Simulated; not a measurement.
# Si4Cu4Pr4, PBE: a self-consistent calculation at fixed positions

Program: an electronic-structure code (development build), plane waves with its own PAW datasets. The cell matches entry 1542214 of the Crystallography Open Database, at 0.999 times its volume per atom.

## Input

Lengths are in Å, energies in eV and positions fractional. Keys for the starting density, mixing and convergence are left out.

```yaml
crystal:
  lattice:
    - [4.22034871, 0.0, 7.90490705]
    - [-2.11017435, 3.65492994, 0.0]
    - [4.22034871, 0.0, -7.90490705]
  atoms:
    - { symbol: Si, position: [0.04165, 0.6667, 0.29165], spin: 2.42 }
    - { symbol: Si, position: [0.54165, 0.6667, 0.79165], spin: 2.42 }
    - { symbol: Si, position: [0.4583, 0.3333, 0.2083], spin: 2.42 }
    - { symbol: Si, position: [0.9583, 0.3333, 0.7083], spin: 2.42 }
    - { symbol: Cu, position: [0.29165, 0.6667, 0.04165], spin: 2.42 }
    - { symbol: Cu, position: [0.79165, 0.6667, 0.54165], spin: 2.42 }
    - { symbol: Cu, position: [0.2083, 0.3333, 0.4583], spin: 2.42 }
    - { symbol: Cu, position: [0.7083, 0.3333, 0.9583], spin: 2.42 }
    - { symbol: Pr, position: [0.0, 0.0, 0.0], spin: 2.42 }
    - { symbol: Pr, position: [0.5, 0.0, 0.5], spin: 2.42 }
    - { symbol: Pr, position: [0.25, 0.0, 0.75], spin: 2.42 }
    - { symbol: Pr, position: [0.75, 0.0, 0.25], spin: 2.42 }
kpoints:
  mp_grid: { grid: [3, 5, 3], shift: [0.5, 0.0, 0.5] }
magnetization:
  spin_polarized: true
scf:
  occupations: { method: cold, width: 0.0281 }
  lower_state_search: "off"
hamiltonian:
  pseudopotentials: { kind: paw }
  xc: pbe
basis:
  ecutwfc: 420
```

## Result

- Free energy: -56788.9406 eV per cell, -4732.4117 eV per atom (its zero depends on the PAW datasets)
- Valence electrons: 144
- Spin: collinear
- Total spin moment of the cell: about 8.2 μB

Electrons near each atom are the smooth valence density's integral over a sphere (radii in Å: Si 1.40, Cu 1.40, Pr 1.40). The spheres may overlap, only waves up to 11 Å⁻¹ are summed, and the values aren't ionic charges. The spin moments are the program's own, from other spheres that don't overlap.

| Atom | Electrons | Spin moment, μB |
|---|---|---|
| Si 1 | 3.45 | -0.05 |
| Si 2 | 3.45 | -0.05 |
| Si 3 | 3.45 | -0.05 |
| Si 4 | 3.45 | -0.05 |
| Cu 5 | 18.69 | -0.02 |
| Cu 6 | 18.69 | -0.02 |
| Cu 7 | 18.69 | -0.02 |
| Cu 8 | 18.69 | -0.02 |
| Pr 9 | 10.45 | 2.01 |
| Pr 10 | 10.45 | 2.01 |
| Pr 11 | 10.45 | 2.01 |
| Pr 12 | 10.45 | 2.01 |

Long-wave Fourier components of the smooth valence density, as its integral over the cell times exp(-iG·r), in electrons:

| h k l | d, Å | Re | Im |
|---|---|---|---|
| 2 0 -2 | 3.953 | -41.7 | 0.00 |
| 0 1 0 | 3.655 | -6.49 | 0.00 |
| 1 0 1 | 3.655 | -6.51 | -0.01 |
| 1 -1 1 | 3.655 | -6.51 | -0.01 |
| 1 1 -1 | 3.317 | 47.6 | 0.00 |
| 1 -1 -1 | 3.317 | -47.6 | 0.00 |
| 0 0 2 | 3.317 | 47.6 | 0.01 |
| 2 0 0 | 3.317 | -47.6 | -0.01 |
| 0 1 -2 | 3.317 | -47.6 | 0.01 |
| 2 -1 0 | 3.317 | 47.6 | 0.01 |
| 2 1 -2 | 2.683 | 47.7 | 0.00 |
| 2 -1 -2 | 2.683 | 47.7 | 0.00 |
| 3 0 -1 | 2.683 | 47.8 | 0.01 |
| 1 0 -3 | 2.683 | 47.8 | -0.01 |

This state isn't known to be the ground state. An open f shell has many self-consistent states, and a run often ends in a higher one.
